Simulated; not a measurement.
# S4Pb3La, HSE06: a self-consistent calculation at fixed positions

Program: an electronic-structure code (development build), plane waves with its own PAW datasets. The cell is a known structure type with other elements put in, at an estimated volume. It was generated, and needn't be a real material.

## Input

Lengths are in Å, energies in eV and positions fractional. Keys for the starting density, mixing and convergence are left out.

```yaml
crystal:
  lattice:
    - [-4.009678, 4.009678, 4.009678]
    - [4.009678, -4.009678, 4.009678]
    - [4.009678, 4.009678, -4.009678]
  atoms:
    - { symbol: S, position: [0.36, 0.36, 0.36] }
    - { symbol: S, position: [0.64, 0.0, 0.0] }
    - { symbol: S, position: [0.0, 0.0, 0.64] }
    - { symbol: S, position: [0.0, 0.64, 0.0] }
    - { symbol: Pb, position: [0.0, 0.5, 0.5] }
    - { symbol: Pb, position: [0.5, 0.0, 0.5] }
    - { symbol: Pb, position: [0.5, 0.5, 0.0] }
    - { symbol: La, position: [0.0, 0.0, 0.0] }
kpoints:
  mp_grid: { grid: [2, 2, 2], shift: [0, 0, 0] }
magnetization:
  spin_polarized: false
scf:
  occupations: { method: fermi_dirac, width: 0.1034 }
hamiltonian:
  pseudopotentials: { kind: paw }
  xc: hse06
basis:
  ecutwfc: 420
```

## Result

The hybrid ran on the mesh above. Its free energy and density were then corrected to a 3×3×3 mesh, by adding the change that a PBE run showed between the two meshes.

- Free energy: -45598.2253 eV per cell, -5699.7782 eV per atom (its zero depends on the PAW datasets)
- Valence electrons: 77
- k-points at the start of the run: 3
- Spin: not polarised

Electrons near each atom are the smooth valence density's integral over a sphere (radii in Å: S 1.32, Pb 1.40, La 1.40). The spheres may overlap, only waves up to 11 Å⁻¹ are summed, and the values aren't ionic charges.

| Atom | Electrons |
|---|---|
| S 1 | 5.29 |
| S 2 | 5.29 |
| S 3 | 5.29 |
| S 4 | 5.29 |
| Pb 5 | 11.70 |
| Pb 6 | 11.70 |
| Pb 7 | 11.70 |
| La 8 | 8.58 |

Long-wave Fourier components of the smooth valence density, as its integral over the cell times exp(-iG·r), in electrons:

| h k l | d, Å | Re | Im |
|---|---|---|---|
| 0 0 1 | 5.670 | 0.30 | 0.00 |
| 0 1 0 | 5.670 | 0.30 | 0.00 |
| 0 1 -1 | 5.670 | 0.30 | 0.00 |
| 1 0 0 | 5.670 | 0.30 | 0.00 |
| 1 0 -1 | 5.670 | 0.30 | 0.00 |
| 1 -1 0 | 5.670 | 0.30 | 0.00 |
| 1 1 -1 | 4.010 | 24.2 | 0.00 |
| 1 -1 1 | 4.010 | 24.2 | 0.00 |
| 1 -1 -1 | 4.010 | 24.2 | 0.00 |
| 0 2 -1 | 3.274 | -4.83 | -7.76 |
| 1 1 0 | 3.274 | -4.83 | 7.76 |
| 1 1 -2 | 3.274 | -4.83 | 7.76 |
| 0 1 1 | 3.274 | -4.83 | 7.76 |
| 0 1 -2 | 3.274 | -4.83 | 7.76 |

This state isn't known to be the ground state.
